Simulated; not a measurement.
# SiCH2, r2SCAN: a self-consistent calculation at fixed positions

Program: an electronic-structure code (development build), plane waves with its own PAW datasets. The system is an isolated atom, molecule or cluster in a periodic box.

## Input

Lengths are in Å, energies in eV and positions fractional. Keys for the starting density, mixing and convergence are left out.

```yaml
crystal:
  lattice:
    - [7.4995, 0.0, 0.0]
    - [0.0, 11.027613, 0.0]
    - [0.0, 0.0, 7.328567]
  atoms:
    - { symbol: Si, position: [0.492897577, 0.451850359, 0.50469164] }
    - { symbol: C, position: [0.510007319, 0.582681213, 0.492589389] }
    - { symbol: H, position: [0.47446859, 0.322669753, 0.514464799] }
    - { symbol: H, position: [0.52553141, 0.677330247, 0.485535201] }
kpoints:
  mp_grid: { grid: [1, 1, 1], shift: [0.0, 0.0, 0.0] }
magnetization:
  spin_polarized: false
scf:
  occupations: { method: fermi_dirac, width: 0.0349 }
  lower_state_search: "off"
hamiltonian:
  pseudopotentials: { kind: paw }
  xc: r2scan
basis:
  ecutwfc: 500
```

## Result

- Free energy: -916.7291 eV per cell, -229.1823 eV per atom (its zero depends on the PAW datasets)
- Energy extrapolated to zero smearing: -916.7291 eV per cell
- Valence electrons: 10
- k-points at the start of the run: 1
- Spin: not polarised

Electrons near each atom are the smooth valence density's integral over a sphere (radii in Å: Si 1.40, C 1.06, H 0.66). The spheres may overlap, only waves up to 11 Å⁻¹ are summed, and the values aren't ionic charges.

| Atom | Electrons |
|---|---|
| Si 1 | 4.43 |
| C 2 | 4.21 |
| H 3 | 0.71 |
| H 4 | 0.89 |

Long-wave Fourier components of the smooth valence density, as its integral over the cell times exp(-iG·r), in electrons:

| h k l | d, Å | Re | Im |
|---|---|---|---|
| 0 1 0 | 11.028 | -7.78 | 1.07 |
| 1 0 0 | 7.500 | -8.70 | 0.10 |
| 0 0 1 | 7.329 | -8.67 | -0.09 |
| 1 1 0 | 6.201 | 6.36 | -1.11 |
| 1 -1 0 | 6.201 | 7.10 | 0.92 |
| 0 1 1 | 6.104 | 6.92 | -0.94 |
| 0 1 -1 | 6.104 | 6.46 | -1.09 |
| 0 2 0 | 5.514 | 3.18 | -1.82 |
| 1 0 1 | 5.242 | 7.63 | -0.02 |
| 1 0 -1 | 5.242 | 7.56 | -0.19 |
| 1 1 1 | 4.734 | -5.72 | 0.99 |
| 1 1 -1 | 4.734 | -5.25 | 1.14 |
| 1 -1 1 | 4.734 | -5.98 | -0.95 |
| 1 -1 -1 | 4.734 | -6.36 | -0.80 |

This state isn't known to be the ground state.
